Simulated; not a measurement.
# Ag2O4Fe2, r2SCAN +U: a self-consistent calculation at fixed positions

Program: an electronic-structure code (development build), plane waves with its own PAW datasets. The cell is strained, with displaced atoms. It was generated, and needn't be a real material.

## Input

Lengths are in Å, energies in eV and positions fractional. Keys for the starting density, mixing and convergence are left out.

```yaml
crystal:
  lattice:
    - [4.467807, 2.585634, -0.009747]
    - [-1.468731, 2.550061, 0.013893]
    - [-1.503101, 0.862884, 6.002964]
  atoms:
    - { symbol: Ag, position: [0.99946, 0.987679, 6.6e-05] }
    - { symbol: Ag, position: [0.506494, 0.495974, 0.001182] }
    - { symbol: O, position: [0.056361, 0.846791, 0.330124] }
    - { symbol: O, position: [0.558779, 0.33645, 0.329407] }
    - { symbol: O, position: [0.441374, 0.670054, 0.6669] }
    - { symbol: O, position: [0.945861, 0.170715, 0.664864] }
    - { symbol: Fe, position: [0.25158, 0.251719, 0.49952], spin: 4.0 }
    - { symbol: Fe, position: [0.744684, 0.765744, 0.495029], spin: -4.0 }
kpoints:
  mp_grid: { grid: [4, 6, 3], shift: [0.0, 0.0, 0.0] }
magnetization:
  spin_polarized: true
scf:
  occupations: { method: fermi_dirac, width: 0.0449 }
hamiltonian:
  pseudopotentials: { kind: paw }
  xc: r2scan
  hubbard: { projectors: atomic, sites: [{ species: Fe, l: d, u_eff: 3.54 }] }
basis:
  ecutwfc: 500
```

## Result

- Free energy: -26448.9863 eV per cell, -3306.1233 eV per atom (its zero depends on the PAW datasets)
- Energy extrapolated to zero smearing: -26448.9863 eV per cell
- Valence electrons: 94
- k-points at the start of the run: 38
- Spin: collinear
- Total spin moment of the cell: about 0.0 μB

Electrons near each atom are the smooth valence density's integral over a sphere (radii in Å: Ag 1.40, O 0.95, Fe 1.40). The spheres may overlap, only waves up to 11 Å⁻¹ are summed, and the values aren't ionic charges. The spin moments are the program's own, from other spheres that don't overlap.

| Atom | Electrons | Spin moment, μB |
|---|---|---|
| Ag 1 | 18.34 | 0.00 |
| Ag 2 | 18.37 | 0.00 |
| O 3 | 5.83 | 0.10 |
| O 4 | 5.86 | -0.10 |
| O 5 | 5.84 | 0.09 |
| O 6 | 5.82 | -0.09 |
| Fe 7 | 16.08 | 3.93 |
| Fe 8 | 16.07 | -3.90 |

Long-wave Fourier components of the smooth valence density, as the integral over the cell of the density times exp(-iG·r), in electrons:

| h k l | d, Å | Re | Im |
|---|---|---|---|
| 0 0 1 | 5.994 | -5.77 | -0.77 |
| 1 0 0 | 5.107 | -0.48 | 0.64 |
| 1 0 -1 | 4.201 | -0.11 | 0.59 |
| 1 0 1 | 3.635 | 0.97 | 0.78 |
| 0 0 2 | 2.997 | 38.4 | 0.31 |
| 0 1 1 | 2.864 | -0.99 | 0.61 |
| 0 1 0 | 2.852 | 1.14 | 0.41 |
| 1 0 -2 | 2.767 | 0.35 | 0.46 |
| 2 0 0 | 2.554 | 13.9 | -1.39 |
| 1 -1 -1 | 2.532 | 14.0 | -2.19 |
| 1 1 0 | 2.531 | 14.1 | 1.07 |
| 2 0 -1 | 2.483 | 44.4 | -0.65 |
| 1 1 1 | 2.465 | 43.5 | 0.03 |
| 1 -1 0 | 2.450 | 43.5 | -0.08 |

This state isn't known to be the ground state.
